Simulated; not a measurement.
# F3LaCa, PBE: a self-consistent calculation at fixed positions

Program: an electronic-structure code (development build), plane waves with its own PAW datasets. The cell is a known structure type with other elements put in, at an estimated volume. It was generated, and needn't be a real material.

## Input

Lengths are in Å, energies in eV and positions fractional. Keys for the starting density, mixing and convergence are left out.

```yaml
crystal:
  lattice:
    - [4.289515, 0.0, 0.0]
    - [0.0, 4.289515, 0.0]
    - [0.0, 0.0, 4.289515]
  atoms:
    - { symbol: F, position: [0.0, 0.5, 0.5] }
    - { symbol: F, position: [0.5, 0.0, 0.5] }
    - { symbol: F, position: [0.5, 0.5, 0.0] }
    - { symbol: La, position: [0.0, 0.0, 0.0] }
    - { symbol: Ca, position: [0.5, 0.5, 0.5] }
kpoints:
  mp_grid: { grid: [4, 4, 4], shift: [0.0, 0.0, 0.0] }
magnetization:
  spin_polarized: false
scf:
  occupations: { method: cold, width: 0.0815 }
  lower_state_search: "off"
hamiltonian:
  pseudopotentials: { kind: paw }
  xc: pbe
basis:
  ecutwfc: 420
```

## Result

- Free energy: -10497.1513 eV per cell, -2099.4303 eV per atom (its zero depends on the PAW datasets)
- Energy extrapolated to zero smearing: -10497.1484 eV per cell
- Valence electrons: 42
- k-points at the start of the run: 10
- Spin: not polarised

Electrons near each atom are the smooth valence density's integral over a sphere (radii in Å: F 0.96, La 1.40, Ca 1.40). The spheres may overlap, only waves up to 11 Å⁻¹ are summed, and the values aren't ionic charges.

| Atom | Electrons |
|---|---|
| F 1 | 6.73 |
| F 2 | 6.73 |
| F 3 | 6.73 |
| La 4 | 8.27 |
| Ca 5 | 9.00 |

Long-wave Fourier components of the smooth valence density, as its integral over the cell times exp(-iG·r), in electrons:

| h k l | d, Å | Re | Im |
|---|---|---|---|
| 0 0 1 | 4.290 | -6.99 | 0.00 |
| 0 1 0 | 4.290 | -6.99 | 0.00 |
| 1 0 0 | 4.290 | -6.99 | 0.00 |
| 0 1 1 | 3.033 | 4.29 | 0.00 |
| 0 1 -1 | 3.033 | 4.29 | 0.00 |
| 1 0 1 | 3.033 | 4.29 | 0.00 |
| 1 0 -1 | 3.033 | 4.29 | 0.00 |
| 1 1 0 | 3.033 | 4.29 | 0.00 |
| 1 -1 0 | 3.033 | 4.29 | 0.00 |
| 1 1 1 | 2.477 | 12.5 | 0.00 |
| 1 1 -1 | 2.477 | 12.5 | 0.00 |
| 1 -1 1 | 2.477 | 12.5 | 0.00 |
| 1 -1 -1 | 2.477 | 12.5 | 0.00 |
| 0 0 2 | 2.145 | 19.0 | 0.00 |

This state isn't known to be the ground state.
